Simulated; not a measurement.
# Pt3Pb3, a composed functional: a self-consistent calculation at fixed positions

Program: an electronic-structure code (development build), plane waves with its own PAW datasets. The cell is a known structure type with other elements put in, then strained and with its atoms displaced. It was generated, and needn't be a real material.

## Input

Lengths are in Å, energies in eV and positions fractional. Keys for the starting density, mixing and convergence are left out.

```yaml
crystal:
  lattice:
    - [2.832121, 4.925615, 0.030072]
    - [-2.87594, 4.950913, -0.044099]
    - [0.057842, -0.006316, 4.643974]
  atoms:
    - { symbol: Pt, position: [0.52665, 0.544876, 0.998568] }
    - { symbol: Pt, position: [0.511474, 0.998378, 0.928599] }
    - { symbol: Pt, position: [0.964722, 0.544692, 0.06824] }
    - { symbol: Pb, position: [0.348516, 0.357049, 0.471894] }
    - { symbol: Pb, position: [0.637927, 0.641468, 0.534191] }
    - { symbol: Pb, position: [0.013346, 0.947428, 0.021624] }
kpoints:
  mp_grid: { grid: [4, 4, 4], shift: [0.0, 0.5, 0.5] }
magnetization:
  spin_polarized: false
scf:
  occupations: { method: fermi_dirac }
  lower_state_search: "off"
hamiltonian:
  pseudopotentials: { kind: paw }
  xc: { exchange: { rpbe: 0.32, rpw86: 0.68 }, correlation: lda }
basis:
  ecutwfc: 420
```

## Result

- Free energy: -74207.7007 eV per cell, -12367.9501 eV per atom (its zero depends on the PAW datasets)
- Energy extrapolated to zero smearing: -74207.6448 eV per cell
- Valence electrons: 96
- k-points at the start of the run: 32
- Spin: not polarised

Electrons near each atom are the smooth valence density's integral over a sphere (radii in Å: Pt 1.40, Pb 1.40). The spheres may overlap, only waves up to 11 Å⁻¹ are summed, and the values aren't ionic charges.

| Atom | Electrons |
|---|---|
| Pt 1 | 17.47 |
| Pt 2 | 17.21 |
| Pt 3 | 17.31 |
| Pb 4 | 12.20 |
| Pb 5 | 12.50 |
| Pb 6 | 12.25 |

Long-wave Fourier components of the smooth valence density, as its integral over the cell times exp(-iG·r), in electrons:

| h k l | d, Å | Re | Im |
|---|---|---|---|
| 0 1 0 | 4.960 | -17.0 | 11.8 |
| 1 1 0 | 4.938 | -10.8 | -2.24 |
| 1 0 0 | 4.922 | -17.4 | 5.32 |
| 0 0 1 | 4.643 | 30.6 | -0.62 |
| 0 1 -1 | 3.430 | 7.94 | 0.62 |
| 1 0 1 | 3.413 | 4.53 | -6.80 |
| 1 1 -1 | 3.387 | -2.47 | -0.65 |
| 1 1 1 | 3.378 | 4.45 | -2.94 |
| 0 1 1 | 3.351 | 6.10 | 17.9 |
| 1 0 -1 | 3.343 | 8.25 | 16.6 |
| 1 2 0 | 2.862 | 10.3 | 8.52 |
| 1 -1 0 | 2.853 | 11.5 | -5.24 |
| 2 1 0 | 2.841 | 11.2 | 5.26 |
| 0 2 0 | 2.480 | 26.0 | -5.76 |

This state isn't known to be the ground state.
